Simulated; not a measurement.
# Sr4Pd4Al2, a composed functional: a self-consistent calculation at fixed positions

Program: an electronic-structure code (development build), plane waves with its own PAW datasets. The cell is strained, with displaced atoms. It was generated, and needn't be a real material.

## Input

Lengths are in Å, energies in eV and positions fractional. Keys for the starting density, mixing and convergence are left out.

```yaml
crystal:
  lattice:
    - [-5.215383, 0.138294, 2.978369]
    - [5.162412, 0.030366, 2.88709]
    - [-0.107228, 7.919507, 3.150156]
  atoms:
    - { symbol: Sr, position: [0.269132, 0.627032, 0.128835] }
    - { symbol: Sr, position: [0.707641, 0.389209, 0.914897] }
    - { symbol: Sr, position: [0.424588, 0.597685, 0.598128] }
    - { symbol: Sr, position: [0.155847, 0.984507, 0.407391] }
    - { symbol: Pd, position: [0.728704, 0.065189, 0.223517] }
    - { symbol: Pd, position: [0.315784, 0.96124, 0.762841] }
    - { symbol: Pd, position: [0.842535, 0.01401, 0.75072] }
    - { symbol: Pd, position: [0.734173, 0.581433, 0.27188] }
    - { symbol: Al, position: [0.011673, 0.979768, 0.00742] }
    - { symbol: Al, position: [0.737011, 0.261991, 0.505779] }
kpoints:
  mp_grid: { grid: [4, 4, 3], shift: [0.0, 0.0, 0.5] }
magnetization:
  spin_polarized: false
scf:
  occupations: { method: fermi_dirac }
  lower_state_search: "off"
hamiltonian:
  pseudopotentials: { kind: paw }
  xc: { exchange: { pbe: 0.62, rpbe: 0.38 }, correlation: pbe }
basis:
  ecutwfc: 420
```

## Result

- Free energy: -43173.4427 eV per cell, -4317.3443 eV per atom (its zero depends on the PAW datasets)
- Energy extrapolated to zero smearing: -43173.3568 eV per cell
- Valence electrons: 118
- k-points at the start of the run: 26
- Spin: not polarised

Electrons near each atom are the smooth valence density's integral over a sphere (radii in Å: Sr 1.40, Pd 1.40, Al 1.40). The spheres may overlap, only waves up to 11 Å⁻¹ are summed, and the values aren't ionic charges.

| Atom | Electrons |
|---|---|
| Sr 1 | 8.11 |
| Sr 2 | 8.09 |
| Sr 3 | 8.11 |
| Sr 4 | 8.09 |
| Pd 5 | 17.32 |
| Pd 6 | 17.36 |
| Pd 7 | 17.26 |
| Pd 8 | 17.41 |
| Al 9 | 2.26 |
| Al 10 | 2.18 |

Long-wave Fourier components of the smooth valence density, as its integral over the cell times exp(-iG·r), in electrons:

| h k l | d, Å | Re | Im |
|---|---|---|---|
| 0 0 1 | 7.824 | 1.04 | -1.29 |
| 1 -1 0 | 5.188 | -2.07 | 0.40 |
| 1 0 1 | 4.970 | 22.1 | 5.69 |
| 0 1 1 | 4.874 | 1.10 | 18.6 |
| 1 0 0 | 4.799 | -4.80 | 21.2 |
| 0 1 0 | 4.764 | 22.9 | 7.52 |
| 1 -1 1 | 4.364 | -11.3 | -0.02 |
| 1 -1 -1 | 4.284 | -9.86 | 2.52 |
| 0 0 2 | 3.912 | -44.6 | 0.49 |
| 1 0 2 | 3.774 | -5.36 | -17.1 |
| 0 1 2 | 3.706 | -21.2 | -0.14 |
| 0 1 -1 | 3.565 | -3.99 | -24.1 |
| 1 0 -1 | 3.557 | -18.8 | 5.07 |
| 1 -1 2 | 3.154 | 24.9 | -0.23 |

This state isn't known to be the ground state.
